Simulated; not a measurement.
# BaTiO3, PBE: a self-consistent calculation at fixed positions

Program: an electronic-structure code (development build), plane waves with its own PAW datasets. The cell matches entry 2100858 of the Crystallography Open Database, at 1.037 times its volume per atom.

## Input

Lengths are in Å, energies in eV and positions fractional. Keys for the starting density, mixing and convergence are left out.

```yaml
crystal:
  lattice:
    - [4.04807554, 0.0, 0.0]
    - [0.0, 4.04807554, 0.0]
    - [0.0, 0.0, 4.06649521]
  atoms:
    - { symbol: Ba, position: [0.0, 0.0, 0.0] }
    - { symbol: Ti, position: [0.5, 0.5, 0.482] }
    - { symbol: O, position: [0.5, 0.5, 0.016] }
    - { symbol: O, position: [0.5, 0.0, 0.515] }
    - { symbol: O, position: [0.0, 0.5, 0.515] }
kpoints:
  mp_grid: { grid: [5, 5, 5], shift: [0.5, 0.5, 0.0] }
magnetization:
  spin_polarized: false
scf:
  occupations: { method: methfessel_paxton, width: 0.0217 }
  lower_state_search: "off"
hamiltonian:
  pseudopotentials: { kind: paw }
  xc: pbe
basis:
  ecutwfc: 420
```

## Result

- Free energy: -10159.5725 eV per cell, -2031.9145 eV per atom (its zero depends on the PAW datasets)
- Energy extrapolated to zero smearing: -10159.5725 eV per cell
- Valence electrons: 40
- k-points at the start of the run: 18
- Spin: not polarised

Electrons near each atom are the smooth valence density's integral over a sphere (radii in Å: Ba 1.40, Ti 1.40, O 0.95). The spheres may overlap, only waves up to 11 Å⁻¹ are summed, and the values aren't ionic charges.

| Atom | Electrons |
|---|---|
| Ba 1 | 7.42 |
| Ti 2 | 11.57 |
| O 3 | 5.69 |
| O 4 | 5.68 |
| O 5 | 5.68 |

Long-wave Fourier components of the smooth valence density, as its integral over the cell times exp(-iG·r), in electrons:

| h k l | d, Å | Re | Im |
|---|---|---|---|
| 0 0 1 | 4.066 | -8.48 | -0.54 |
| 0 1 0 | 4.048 | -8.52 | 0.00 |
| 1 0 0 | 4.048 | -8.52 | 0.00 |
| 0 1 1 | 2.869 | 5.64 | 1.25 |
| 0 1 -1 | 2.869 | 5.64 | -1.25 |
| 1 0 1 | 2.869 | 5.64 | 1.25 |
| 1 0 -1 | 2.869 | 5.64 | -1.25 |
| 1 1 0 | 2.862 | 5.63 | 0.00 |
| 1 -1 0 | 2.862 | 5.63 | 0.00 |
| 1 1 1 | 2.341 | 7.16 | -1.73 |
| 1 1 -1 | 2.341 | 7.16 | 1.73 |
| 1 -1 1 | 2.341 | 7.16 | -1.73 |
| 1 -1 -1 | 2.341 | 7.16 | 1.73 |
| 0 0 2 | 2.033 | 14.9 | -0.72 |

This state isn't known to be the ground state.
